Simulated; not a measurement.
# Al3Au3P2, BLYP: a self-consistent calculation at fixed positions

Program: an electronic-structure code (development build), plane waves with its own PAW datasets. The cell is a known structure type with other elements put in, at an estimated volume. It was generated, and needn't be a real material.

## Input

Lengths are in Å, energies in eV and positions fractional. Keys for the starting density, mixing and convergence are left out.

```yaml
crystal:
  lattice:
    - [5.163137, 0.0, 0.0]
    - [-2.581568, 4.471411, 0.0]
    - [-2.581568, 1.49047, 5.975618]
  atoms:
    - { symbol: Al, position: [0.5, 0.5, 0.5] }
    - { symbol: Au, position: [0.5, 0.0, 0.0] }
    - { symbol: Au, position: [0.0, 0.5, 0.0] }
    - { symbol: Au, position: [0.5, 0.5, 0.0] }
    - { symbol: P, position: [0.2423, 0.7577, 0.7269] }
    - { symbol: P, position: [0.7577, 0.2423, 0.2731] }
    - { symbol: Al, position: [0.0807, 0.9193, 0.2421] }
    - { symbol: Al, position: [0.9193, 0.0807, 0.7579] }
kpoints:
  mp_grid: { grid: [4, 4, 3], shift: [0.5, 0.5, 0.5] }
magnetization:
  spin_polarized: false
scf:
  occupations: { method: fermi_dirac }
  lower_state_search: "off"
hamiltonian:
  pseudopotentials: { kind: paw }
  xc: blyp
basis:
  ecutwfc: 420
```

## Result

- Free energy: -42661.3286 eV per cell, -5332.6661 eV per atom (its zero depends on the PAW datasets)
- Energy extrapolated to zero smearing: -42661.2649 eV per cell
- Valence electrons: 76
- k-points at the start of the run: 16
- Spin: not polarised

Electrons near each atom are the smooth valence density's integral over a sphere (radii in Å: Al 1.40, Au 1.40, P 1.39). The spheres may overlap, only waves up to 11 Å⁻¹ are summed, and the values aren't ionic charges.

| Atom | Electrons |
|---|---|
| Al 1 | 1.73 |
| Au 2 | 18.62 |
| Au 3 | 18.62 |
| Au 4 | 18.62 |
| P 5 | 5.43 |
| P 6 | 5.43 |
| Al 7 | 1.89 |
| Al 8 | 1.89 |

Long-wave Fourier components of the smooth valence density, as its integral over the cell times exp(-iG·r), in electrons:

| h k l | d, Å | Re | Im |
|---|---|---|---|
| 0 0 1 | 5.976 | 46.9 | 0.00 |
| 0 1 0 | 4.338 | -13.5 | 0.00 |
| 1 0 0 | 4.338 | -13.5 | 0.00 |
| 1 -1 -1 | 4.338 | -13.5 | 0.00 |
| 0 1 1 | 4.001 | -17.6 | 0.00 |
| 1 -1 0 | 4.001 | -17.5 | 0.00 |
| 1 0 -1 | 4.001 | -17.6 | 0.00 |
| 1 0 1 | 3.165 | -8.16 | 0.00 |
| 1 -1 -2 | 3.165 | -8.16 | 0.00 |
| 0 1 -1 | 3.165 | -8.16 | 0.00 |
| 0 0 2 | 2.988 | 31.1 | 0.00 |
| 0 1 2 | 2.797 | -10.9 | 0.00 |
| 1 0 -2 | 2.797 | -10.9 | 0.00 |
| 1 -1 1 | 2.797 | -10.9 | 0.00 |

This state isn't known to be the ground state.
